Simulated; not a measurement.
# CuSmO2, PBE: a self-consistent calculation at fixed positions

Program: an electronic-structure code (development build), plane waves with its own PAW datasets. The cell matches entry 9008172 of the Crystallography Open Database, at 1.026 times its volume per atom.

## Input

Lengths are in Å, energies in eV and positions fractional. Keys for the starting density, mixing and convergence are left out.

```yaml
crystal:
  lattice:
    - [1.845938, 3.197255, 0.0]
    - [-1.845938, 3.197255, 0.0]
    - [0.0, -2.131503, 5.742914]
  atoms:
    - { symbol: Cu, position: [0.0, 0.0, 0.0] }
    - { symbol: Sm, position: [0.5, 0.5, 0.5] }
    - { symbol: O, position: [0.108, 0.108, 0.324] }
    - { symbol: O, position: [0.892, 0.892, 0.676] }
kpoints:
  mp_grid: { grid: [6, 6, 3], shift: [0.5, 0.5, 0.5] }
magnetization:
  spin_polarized: false
scf:
  occupations: { method: fermi_dirac }
  lower_state_search: "off"
hamiltonian:
  pseudopotentials: { kind: paw }
  xc: pbe
basis:
  ecutwfc: 420
```

## Result

- Free energy: -16004.0144 eV per cell, -4001.0036 eV per atom (its zero depends on the PAW datasets)
- Energy extrapolated to zero smearing: -16003.6596 eV per cell
- Valence electrons: 47
- k-points at the start of the run: 33
- Spin: not polarised

Electrons near each atom are the smooth valence density's integral over a sphere (radii in Å: Cu 1.40, Sm 1.40, O 0.95). The spheres may overlap, only waves up to 11 Å⁻¹ are summed, and the values aren't ionic charges.

| Atom | Electrons |
|---|---|
| Cu 1 | 18.82 |
| Sm 2 | 13.73 |
| O 3 | 5.68 |
| O 4 | 5.68 |

Long-wave Fourier components of the smooth valence density, as its integral over the cell times exp(-iG·r), in electrons:

| h k l | d, Å | Re | Im |
|---|---|---|---|
| 0 0 1 | 5.743 | -0.65 | 0.00 |
| 0 1 0 | 3.144 | 13.0 | 0.00 |
| 1 1 -1 | 3.144 | 13.0 | 0.00 |
| 1 0 0 | 3.144 | 13.0 | 0.00 |
| 0 1 -1 | 2.998 | 25.1 | 0.00 |
| 1 0 -1 | 2.998 | 25.1 | 0.00 |
| 1 1 0 | 2.998 | 25.1 | 0.00 |
| 0 0 2 | 2.872 | 17.4 | 0.00 |
| 0 1 1 | 2.567 | 13.5 | 0.00 |
| 1 0 1 | 2.567 | 13.5 | 0.00 |
| 1 1 -2 | 2.567 | 13.5 | 0.00 |
| 0 1 -2 | 2.344 | -0.95 | 0.00 |
| 1 0 -2 | 2.344 | -0.95 | 0.00 |
| 1 1 1 | 2.344 | -0.95 | 0.00 |

This state isn't known to be the ground state.
